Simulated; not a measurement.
# Ba2Si2Zn2, a composed functional: a self-consistent calculation at fixed positions

Program: an electronic-structure code (development build), plane waves with its own PAW datasets. The cell is strained, with displaced atoms. It was generated, and needn't be a real material.

## Input

Lengths are in Å, energies in eV and positions fractional. Keys for the starting density, mixing and convergence are left out.

```yaml
crystal:
  lattice:
    - [2.231989, 3.866385, -0.00193]
    - [-2.241286, 3.871753, 0.006988]
    - [-0.019684, 0.006446, 9.878472]
  atoms:
    - { symbol: Ba, position: [0.997368, 0.988251, 0.001123] }
    - { symbol: Ba, position: [0.002051, 0.003333, 0.498707] }
    - { symbol: Si, position: [0.318182, 0.343498, 0.252715] }
    - { symbol: Si, position: [0.669408, 0.668544, 0.75595] }
    - { symbol: Zn, position: [0.326501, 0.324917, 0.755814] }
    - { symbol: Zn, position: [0.69158, 0.664082, 0.248316] }
kpoints:
  mp_grid: { grid: [3, 3, 1], shift: [0, 0, 0] }
magnetization:
  spin_polarized: false
scf:
  occupations: { method: fermi_dirac }
hamiltonian:
  pseudopotentials: { kind: paw }
  xc:
    exchange: pbe
    correlation: pbe
    exx: { coeff: 0.245, omega: 0.204 }
basis:
  ecutwfc: 420
```

## Result

The hybrid ran on the mesh above. Its free energy and density were then corrected to a 5×5×2 mesh, by adding the change that a PBE run showed between the two meshes.

- Free energy: -19821.2390 eV per cell, -3303.5398 eV per atom (its zero depends on the PAW datasets)
- Valence electrons: 52
- k-points at the start of the run: 5
- Spin: not polarised

Electrons near each atom are the smooth valence density's integral over a sphere (radii in Å: Ba 1.40, Si 1.40, Zn 1.40). The spheres may overlap, only waves up to 11 Å⁻¹ are summed, and the values aren't ionic charges.

| Atom | Electrons |
|---|---|
| Ba 1 | 7.33 |
| Ba 2 | 7.34 |
| Si 3 | 3.19 |
| Si 4 | 3.18 |
| Zn 5 | 11.21 |
| Zn 6 | 11.23 |

Long-wave Fourier components of the smooth valence density, as the integral over the cell of the density times exp(-iG·r), in electrons:

| h k l | d, Å | Re | Im |
|---|---|---|---|
| 0 0 1 | 9.878 | 0.62 | -0.14 |
| 0 0 2 | 4.939 | -13.3 | 0.85 |
| 0 1 0 | 3.877 | -1.31 | 0.03 |
| 1 1 0 | 3.869 | -3.54 | 0.53 |
| 1 0 0 | 3.869 | 0.39 | 0.38 |
| 0 1 1 | 3.614 | 12.9 | 0.91 |
| 1 0 -1 | 3.606 | -13.9 | 1.16 |
| 1 1 1 | 3.604 | -12.1 | 0.94 |
| 0 1 -1 | 3.604 | -13.4 | -0.31 |
| 1 1 -1 | 3.601 | 11.5 | 0.41 |
| 1 0 1 | 3.599 | 13.5 | -1.13 |
| 0 0 3 | 3.293 | -1.33 | -0.13 |
| 0 1 2 | 3.056 | 17.2 | 0.16 |
| 1 0 -2 | 3.050 | 14.4 | -0.07 |

This state isn't known to be the ground state.
